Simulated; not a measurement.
# Al2Ag2Te4, r2SCAN: a self-consistent calculation at fixed positions

Program: an electronic-structure code (development build), plane waves with its own PAW datasets. The cell is strained, with displaced atoms. It was generated, and needn't be a real material.

## Input

Lengths are in Å, energies in eV and positions fractional. Keys for the starting density, mixing and convergence are left out.

```yaml
crystal:
  lattice:
    - [-0.055658, 6.336113, 0.007939]
    - [6.372335, -0.055658, -0.058103]
    - [3.212925, 3.132769, -5.888499]
  atoms:
    - { symbol: Al, position: [0.447722, 0.488825, 0.090132] }
    - { symbol: Al, position: [0.202817, 0.750637, 0.472837] }
    - { symbol: Ag, position: [0.001591, 0.011407, 0.978842] }
    - { symbol: Ag, position: [0.750082, 0.247204, 0.486303] }
    - { symbol: Te, position: [0.330196, 0.320276, 0.813129] }
    - { symbol: Te, position: [0.607026, 0.139401, 0.239817] }
    - { symbol: Te, position: [0.850384, 0.864607, 0.774285] }
    - { symbol: Te, position: [0.115529, 0.603265, 0.282855] }
kpoints:
  mp_grid: { grid: [3, 3, 3], shift: [0.5, 0.5, 0.5] }
magnetization:
  spin_polarized: false
scf:
  occupations: { method: fermi_dirac }
  lower_state_search: "off"
hamiltonian:
  pseudopotentials: { kind: paw }
  xc: r2scan
basis:
  ecutwfc: 500
```

## Result

- Free energy: -44267.7478 eV per cell, -5533.4685 eV per atom (its zero depends on the PAW datasets)
- Energy extrapolated to zero smearing: -44267.7477 eV per cell
- Valence electrons: 108
- k-points at the start of the run: 14
- Spin: not polarised

Electrons near each atom are the smooth valence density's integral over a sphere (radii in Å: Al 1.40, Ag 1.40, Te 1.40). The spheres may overlap, only waves up to 11 Å⁻¹ are summed, and the values aren't ionic charges.

| Atom | Electrons |
|---|---|
| Al 1 | 2.20 |
| Al 2 | 2.10 |
| Ag 3 | 18.39 |
| Ag 4 | 18.14 |
| Te 5 | 14.27 |
| Te 6 | 14.26 |
| Te 7 | 14.23 |
| Te 8 | 14.55 |

Long-wave Fourier components of the smooth valence density, as the integral over the cell of the density times exp(-iG·r), in electrons:

| h k l | d, Å | Re | Im |
|---|---|---|---|
| 0 0 1 | 5.863 | 5.10 | -1.20 |
| 0 1 1 | 5.642 | 14.4 | 16.6 |
| 1 0 0 | 5.579 | 16.4 | 12.8 |
| 1 0 1 | 5.569 | 11.3 | -10.7 |
| 0 1 0 | 5.555 | 16.2 | -20.6 |
| 1 -1 0 | 4.532 | 0.20 | -0.02 |
| 1 1 1 | 4.454 | 0.47 | -4.28 |
| 1 -1 -1 | 3.611 | 38.7 | -44.2 |
| 1 1 2 | 3.566 | 25.4 | -37.3 |
| 1 -1 1 | 3.560 | 34.9 | 44.8 |
| 1 1 0 | 3.527 | 18.5 | 39.9 |
| 0 1 2 | 3.359 | 13.8 | -13.5 |
| 1 0 -1 | 3.330 | 8.95 | -17.6 |
| 1 0 2 | 3.323 | 16.8 | 17.5 |

This state isn't known to be the ground state.
